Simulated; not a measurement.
# Rh4Sr2, PBE +U with spin-orbit coupling: a self-consistent calculation at fixed positions

Program: an electronic-structure code (development build), plane waves with its own PAW datasets. The cell matches entry 1523824 of the Crystallography Open Database, at 1.004 times its volume per atom.

## Input

Lengths are in Å, energies in eV and positions fractional. Keys for the starting density, mixing and convergence are left out.

```yaml
crystal:
  lattice:
    - [0.0, 3.852925, 3.852925]
    - [3.852925, 0.0, 3.852925]
    - [3.852925, 3.852925, 0.0]
  atoms:
    - { symbol: Rh, position: [0.625, 0.625, 0.625], spin: 1, spin_axis: [0.70711, 0.70711, 0.0] }
    - { symbol: Rh, position: [0.125, 0.625, 0.625], spin: -1, spin_axis: [0.70711, 0.70711, 0.0] }
    - { symbol: Rh, position: [0.625, 0.625, 0.125], spin: 1, spin_axis: [0.70711, 0.70711, 0.0] }
    - { symbol: Rh, position: [0.625, 0.125, 0.625], spin: -1, spin_axis: [0.70711, 0.70711, 0.0] }
    - { symbol: Sr, position: [0.0, 0.0, 0.0] }
    - { symbol: Sr, position: [0.25, 0.25, 0.25] }
kpoints:
  mp_grid: { grid: [4, 4, 4], shift: [0.0, 0.0, 0.0] }
magnetization:
  noncollinear: true
  spin_orbit: true
scf:
  occupations: { method: fermi_dirac }
hamiltonian:
  pseudopotentials: { kind: paw_fr }
  xc: pbe
  hubbard:
    projectors: all-electron-ortho-atomic
    sites: [{ species: Rh, l: d, u_eff: 3.82 }]
basis:
  ecutwfc: 420
```

## Result

- Free energy: -32701.2129 eV per cell, -5450.2021 eV per atom (its zero depends on the PAW datasets)
- Energy extrapolated to zero smearing: -32701.1557 eV per cell
- Valence electrons: 88
- k-points at the start of the run: 18
- Spin: spinor wavefunctions
- Total spin moment of the cell: about (0.6, 0.6, 0.0) μB

Electrons near each atom are the smooth valence density's integral over a sphere (radii in Å: Rh 1.40, Sr 1.40). The spheres may overlap, only waves up to 11 Å⁻¹ are summed, and the values aren't ionic charges. The spin moments are the program's own, under a smooth weight round each atom that overlaps its neighbours', so an atom can show some of a neighbour's spin and they needn't add up to the total.

| Atom | Electrons | Spin moment (x, y, z), μB |
|---|---|---|
| Rh 1 | 16.32 | 0.13, 0.13, -0.01 |
| Rh 2 | 16.32 | 0.14, 0.14, 0.00 |
| Rh 3 | 16.32 | 0.13, 0.13, 0.01 |
| Rh 4 | 16.32 | 0.14, 0.14, 0.00 |
| Sr 5 | 8.18 | 0.00, 0.00, 0.00 |
| Sr 6 | 8.18 | 0.00, 0.00, 0.00 |

Eigenvalues of the Hubbard occupation matrices (spin and orbital together):

- Rh 1 4d: 0.69 0.72 0.78 0.83 0.92 0.92 0.94 0.95 0.95 0.96
- Rh 2 4d: 0.70 0.70 0.81 0.81 0.92 0.92 0.94 0.94 0.96 0.96
- Rh 3 4d: 0.69 0.72 0.78 0.83 0.92 0.92 0.94 0.95 0.95 0.96
- Rh 4 4d: 0.70 0.70 0.81 0.81 0.92 0.92 0.94 0.94 0.96 0.96

Long-wave Fourier components of the smooth valence density, as its integral over the cell times exp(-iG·r), in electrons:

| h k l | d, Å | Re | Im |
|---|---|---|---|
| 0 0 1 | 4.449 | -12.7 | 12.7 |
| 0 1 0 | 4.449 | -12.7 | 12.7 |
| 1 0 0 | 4.449 | -12.7 | 12.7 |
| 1 1 1 | 4.449 | -12.7 | -12.7 |
| 0 1 -1 | 2.724 | 8.00 | 0.00 |
| 1 0 -1 | 2.724 | 8.00 | 0.00 |
| 1 1 2 | 2.724 | 8.00 | 0.00 |
| 1 2 1 | 2.724 | 8.00 | 0.00 |
| 1 -1 0 | 2.724 | 8.00 | 0.00 |
| 2 1 1 | 2.724 | 8.00 | 0.00 |
| 0 1 2 | 2.323 | 14.9 | 14.9 |
| 0 2 1 | 2.323 | 14.9 | 14.9 |
| 1 0 2 | 2.323 | 14.9 | 14.9 |
| 1 1 -1 | 2.323 | 14.9 | -14.9 |

This state isn't known to be the ground state.
